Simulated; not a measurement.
# Pb4Ga4Mg2, r2SCAN: a self-consistent calculation at fixed positions

Program: an electronic-structure code (development build), plane waves with its own PAW datasets. The cell is a known structure type with other elements put in, at an estimated volume. It was generated, and needn't be a real material.

## Input

Lengths are in Å, energies in eV and positions fractional. Keys for the starting density, mixing and convergence are left out.

```yaml
crystal:
  lattice:
    - [7.803986, 0.0, 0.0]
    - [0.0, 7.803986, 0.0]
    - [0.0, 0.0, 4.270239]
  atoms:
    - { symbol: Pb, position: [0.17314, 0.67314, 0.5] }
    - { symbol: Pb, position: [0.32686, 0.17314, 0.5] }
    - { symbol: Pb, position: [0.82686, 0.32686, 0.5] }
    - { symbol: Pb, position: [0.67314, 0.82686, 0.5] }
    - { symbol: Ga, position: [0.37478, 0.87478, 0.0] }
    - { symbol: Ga, position: [0.12522, 0.37478, 0.0] }
    - { symbol: Ga, position: [0.62522, 0.12522, 0.0] }
    - { symbol: Ga, position: [0.87478, 0.62522, 0.0] }
    - { symbol: Mg, position: [0.0, 0.0, 0.0] }
    - { symbol: Mg, position: [0.5, 0.5, 0.0] }
kpoints:
  mp_grid: { grid: [3, 3, 4], shift: [0.0, 0.0, 0.0] }
magnetization:
  spin_polarized: false
scf:
  occupations: { method: fermi_dirac }
  lower_state_search: "off"
hamiltonian:
  pseudopotentials: { kind: paw }
  xc: r2scan
basis:
  ecutwfc: 500
```

## Result

- Free energy: -66696.4997 eV per cell, -6669.6500 eV per atom (its zero depends on the PAW datasets)
- Energy extrapolated to zero smearing: -66696.4219 eV per cell
- Valence electrons: 128
- k-points at the start of the run: 9
- Spin: not polarised

Electrons near each atom are the smooth valence density's integral over a sphere (radii in Å: Pb 1.40, Ga 1.40, Mg 1.40). The spheres may overlap, only waves up to 11 Å⁻¹ are summed, and the values aren't ionic charges.

| Atom | Electrons |
|---|---|
| Pb 1 | 11.98 |
| Pb 2 | 11.98 |
| Pb 3 | 11.98 |
| Pb 4 | 11.98 |
| Ga 5 | 11.88 |
| Ga 6 | 11.88 |
| Ga 7 | 11.88 |
| Ga 8 | 11.88 |
| Mg 9 | 8.68 |
| Mg 10 | 8.68 |

Long-wave Fourier components of the smooth valence density, as its integral over the cell times exp(-iG·r), in electrons:

| h k l | d, Å | Re | Im |
|---|---|---|---|
| 1 1 0 | 5.518 | -15.3 | 0.00 |
| 1 -1 0 | 5.518 | -15.3 | 0.00 |
| 0 0 1 | 4.270 | 18.8 | 0.00 |
| 0 2 0 | 3.902 | -5.97 | 0.00 |
| 2 0 0 | 3.902 | -5.97 | 0.00 |
| 1 2 0 | 3.490 | 2.69 | 0.00 |
| 1 -2 0 | 3.490 | -2.69 | 0.00 |
| 2 1 0 | 3.490 | -2.69 | 0.00 |
| 2 -1 0 | 3.490 | 2.69 | 0.00 |
| 1 1 1 | 3.377 | 2.75 | 0.00 |
| 1 1 -1 | 3.377 | 2.75 | 0.00 |
| 1 -1 1 | 3.377 | 2.75 | 0.00 |
| 1 -1 -1 | 3.377 | 2.75 | 0.00 |
| 0 2 1 | 2.881 | 29.9 | 0.00 |

This state isn't known to be the ground state.
